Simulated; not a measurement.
# KGe3Ga2S8, r2SCAN: a self-consistent calculation at fixed positions

Program: an electronic-structure code (development build), plane waves with its own PAW datasets. The cell is a known structure type with other elements put in, then strained and with its atoms displaced. It was generated, and needn't be a real material.

## Input

Lengths are in Å, energies in eV and positions fractional. Keys for the starting density, mixing and convergence are left out.

```yaml
crystal:
  lattice:
    - [3.968423, 6.105065, -0.071373]
    - [-3.938759, 6.087939, -0.00734]
    - [-0.051566, -0.036597, 6.091604]
  atoms:
    - { symbol: K, position: [0.001285, 0.003693, 0.525132] }
    - { symbol: Ge, position: [0.509103, 0.485164, 0.043025] }
    - { symbol: Ge, position: [0.001582, 0.494872, 0.973472] }
    - { symbol: Ge, position: [0.502953, 0.997003, 0.9818] }
    - { symbol: Ga, position: [0.660291, 0.65925, 0.59957] }
    - { symbol: Ga, position: [0.312866, 0.321904, 0.392245] }
    - { symbol: S, position: [0.632007, 0.683617, 0.239922] }
    - { symbol: S, position: [0.309128, 0.339969, 0.794984] }
    - { symbol: S, position: [0.816798, 0.376091, 0.738441] }
    - { symbol: S, position: [0.805894, 0.82149, 0.775207] }
    - { symbol: S, position: [0.352093, 0.834884, 0.787531] }
    - { symbol: S, position: [0.186751, 0.640445, 0.235888] }
    - { symbol: S, position: [0.671621, 0.156491, 0.245911] }
    - { symbol: S, position: [0.16439, 0.188799, 0.236736] }
kpoints:
  mp_grid: { grid: [3, 3, 3], shift: [0.5, 0.5, 0.5] }
magnetization:
  spin_polarized: false
scf:
  occupations: { method: fermi_dirac }
  lower_state_search: "off"
hamiltonian:
  pseudopotentials: { kind: paw }
  xc: r2scan
basis:
  ecutwfc: 500
```

## Result

- Free energy: -29282.6151 eV per cell, -2091.6154 eV per atom (its zero depends on the PAW datasets)
- Energy extrapolated to zero smearing: -29282.5151 eV per cell
- Valence electrons: 125
- k-points at the start of the run: 14
- Spin: not polarised

Electrons near each atom are the smooth valence density's integral over a sphere (radii in Å: K 1.40, Ge 1.40, Ga 1.40, S 1.32). The spheres may overlap, only waves up to 11 Å⁻¹ are summed, and the values aren't ionic charges.

| Atom | Electrons |
|---|---|
| K 1 | 8.01 |
| Ge 2 | 12.88 |
| Ge 3 | 12.92 |
| Ge 4 | 12.92 |
| Ga 5 | 12.76 |
| Ga 6 | 12.51 |
| S 7 | 5.45 |
| S 8 | 5.40 |
| S 9 | 5.54 |
| S 10 | 5.53 |
| S 11 | 5.41 |
| S 12 | 5.36 |
| S 13 | 5.28 |
| S 14 | 5.62 |

Long-wave Fourier components of the smooth valence density, as its integral over the cell times exp(-iG·r), in electrons:

| h k l | d, Å | Re | Im |
|---|---|---|---|
| 1 0 0 | 6.647 | -18.0 | -0.37 |
| 0 1 0 | 6.620 | -18.4 | -1.46 |
| 1 1 0 | 6.096 | -20.4 | -3.36 |
| 0 0 1 | 6.091 | 15.0 | 0.47 |
| 1 0 -1 | 4.537 | 2.03 | -4.92 |
| 0 1 1 | 4.498 | -21.8 | 2.23 |
| 0 1 -1 | 4.466 | 3.78 | -2.27 |
| 1 0 1 | 4.445 | -23.4 | 3.41 |
| 1 1 -1 | 4.336 | -22.2 | 7.86 |
| 1 1 1 | 4.282 | 2.65 | -2.51 |
| 1 -1 0 | 3.953 | 15.7 | 3.14 |
| 2 1 0 | 3.621 | 14.4 | 5.38 |
| 1 2 0 | 3.608 | 15.2 | 3.35 |
| 1 -1 -1 | 3.341 | -32.4 | 4.18 |

This state isn't known to be the ground state.
